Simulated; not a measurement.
# WBr, RPBE: a self-consistent calculation at fixed positions

Program: an electronic-structure code (development build), plane waves with its own PAW datasets. The cell is a known structure type with other elements put in, then strained and with its atoms displaced. It was generated, and needn't be a real material.

## Input

Lengths are in Å, energies in eV and positions fractional. Keys for the starting density, mixing and convergence are left out.

```yaml
crystal:
  lattice:
    - [-0.036425, 2.965692, 2.7591]
    - [2.958192, 0.013242, 2.709432]
    - [2.998596, 2.956429, -0.027162]
  atoms:
    - { symbol: W, position: [0.045923, 0.989936, 0.974439] }
    - { symbol: Br, position: [0.509829, 0.494626, 0.486217] }
kpoints:
  mp_grid: { grid: [5, 6, 5], shift: [0.0, 0.0, 0.5] }
magnetization:
  spin_polarized: false
scf:
  occupations: { method: fermi_dirac }
  lower_state_search: "off"
hamiltonian:
  pseudopotentials: { kind: paw }
  xc: rpbe
basis:
  ecutwfc: 420
```

## Result

- Free energy: -13181.7375 eV per cell, -6590.8687 eV per atom (its zero depends on the PAW datasets)
- Energy extrapolated to zero smearing: -13181.6484 eV per cell
- Valence electrons: 21
- k-points at the start of the run: 76
- Spin: not polarised

Electrons near each atom are the smooth valence density's integral over a sphere (radii in Å: W 1.40, Br 1.40). The spheres may overlap, only waves up to 11 Å⁻¹ are summed, and the values aren't ionic charges.

| Atom | Electrons |
|---|---|
| W 1 | 12.00 |
| Br 2 | 6.11 |

Long-wave Fourier components of the smooth valence density, as its integral over the cell times exp(-iG·r), in electrons:

| h k l | d, Å | Re | Im |
|---|---|---|---|
| 1 0 0 | 3.379 | 4.54 | -2.17 |
| 0 0 1 | 3.363 | 4.78 | 1.04 |
| 1 1 1 | 3.321 | 4.83 | -0.73 |
| 0 1 0 | 3.300 | 4.81 | 0.40 |
| 0 1 1 | 2.996 | 9.78 | 1.94 |
| 1 0 1 | 2.954 | 9.72 | -0.85 |
| 1 1 0 | 2.747 | 8.65 | -1.54 |
| 1 1 2 | 2.105 | 5.37 | 0.56 |
| 1 -1 0 | 2.102 | 5.10 | -1.61 |
| 1 0 -1 | 2.052 | 4.62 | -1.95 |
| 2 1 1 | 2.020 | 4.59 | -1.41 |
| 0 1 -1 | 2.004 | 4.74 | -0.43 |
| 1 2 1 | 1.998 | 4.73 | 0.06 |
| 1 -1 -1 | 1.804 | 2.42 | -1.51 |

This state isn't known to be the ground state.
